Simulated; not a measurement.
# Cu4Eu2, r2SCAN: a self-consistent calculation at fixed positions

Program: an electronic-structure code (development build), plane waves with its own PAW datasets. The cell is a known structure type with other elements put in, at an estimated volume. It was generated, and needn't be a real material.

## Input

Lengths are in Å, energies in eV and positions fractional. Keys for the starting density, mixing and convergence are left out.

```yaml
crystal:
  lattice:
    - [4.13717865, 0.0, 3.97386923]
    - [-2.06858932, 3.58290584, 0.0]
    - [4.13717865, 0.0, -3.97386923]
  atoms:
    - { symbol: Cu, position: [0.41665, 0.6667, 0.91665] }
    - { symbol: Cu, position: [0.91665, 0.6667, 0.41665] }
    - { symbol: Cu, position: [0.0833, 0.3333, 0.5833] }
    - { symbol: Cu, position: [0.5833, 0.3333, 0.0833] }
    - { symbol: Eu, position: [0.0, 0.0, 0.0] }
    - { symbol: Eu, position: [0.5, 0.0, 0.5] }
kpoints:
  mp_grid: { grid: [4, 5, 4], shift: [0.0, 0.5, 0.0] }
magnetization:
  spin_polarized: true
scf:
  occupations: { method: fermi_dirac }
hamiltonian:
  pseudopotentials: { kind: paw }
  xc: r2scan
basis:
  ecutwfc: 500
```

## Result

- Free energy: -44086.1084 eV per cell, -7347.6847 eV per atom (its zero depends on the PAW datasets)
- Energy extrapolated to zero smearing: -44086.0258 eV per cell
- Valence electrons: 110
- k-points at the start of the run: 42 (the crystal's symmetry wasn't imposed)
- Spin: collinear
- Total spin moment of the cell: about 14.2 μB

Electrons near each atom are the smooth valence density's integral over a sphere (radii in Å: Cu 1.40, Eu 1.40). The spheres may overlap, only waves up to 11 Å⁻¹ are summed, and the values aren't ionic charges. The spin moments are the program's own, from other spheres that don't overlap.

| Atom | Electrons | Spin moment, μB |
|---|---|---|
| Cu 1 | 18.62 | -0.01 |
| Cu 2 | 18.62 | -0.01 |
| Cu 3 | 18.62 | -0.01 |
| Cu 4 | 18.62 | -0.01 |
| Eu 5 | 14.95 | 6.77 |
| Eu 6 | 14.95 | 6.77 |

Long-wave Fourier components of the smooth valence density, as the integral over the cell of the density times exp(-iG·r), in electrons:

| h k l | d, Å | Re | Im |
|---|---|---|---|
| 1 0 -1 | 3.974 | -41.1 | 0.00 |
| 0 1 0 | 3.583 | -9.03 | 0.00 |
| 1 0 1 | 3.583 | -9.03 | -0.01 |
| 1 -1 1 | 3.583 | -9.03 | -0.01 |
| 1 1 -1 | 2.661 | 44.8 | 0.00 |
| 1 -1 -1 | 2.661 | 44.8 | 0.00 |
| 0 0 2 | 2.661 | 44.8 | 0.01 |
| 2 0 0 | 2.661 | 44.8 | 0.01 |
| 0 1 -2 | 2.661 | 44.8 | -0.01 |
| 2 -1 0 | 2.661 | 44.8 | 0.01 |
| 1 1 1 | 2.069 | 59.3 | 0.01 |
| 1 -2 1 | 2.069 | 59.3 | 0.01 |
| 2 -1 2 | 2.069 | 59.3 | 0.03 |
| 2 0 -2 | 1.987 | 57.1 | 0.00 |

This state isn't known to be the ground state.
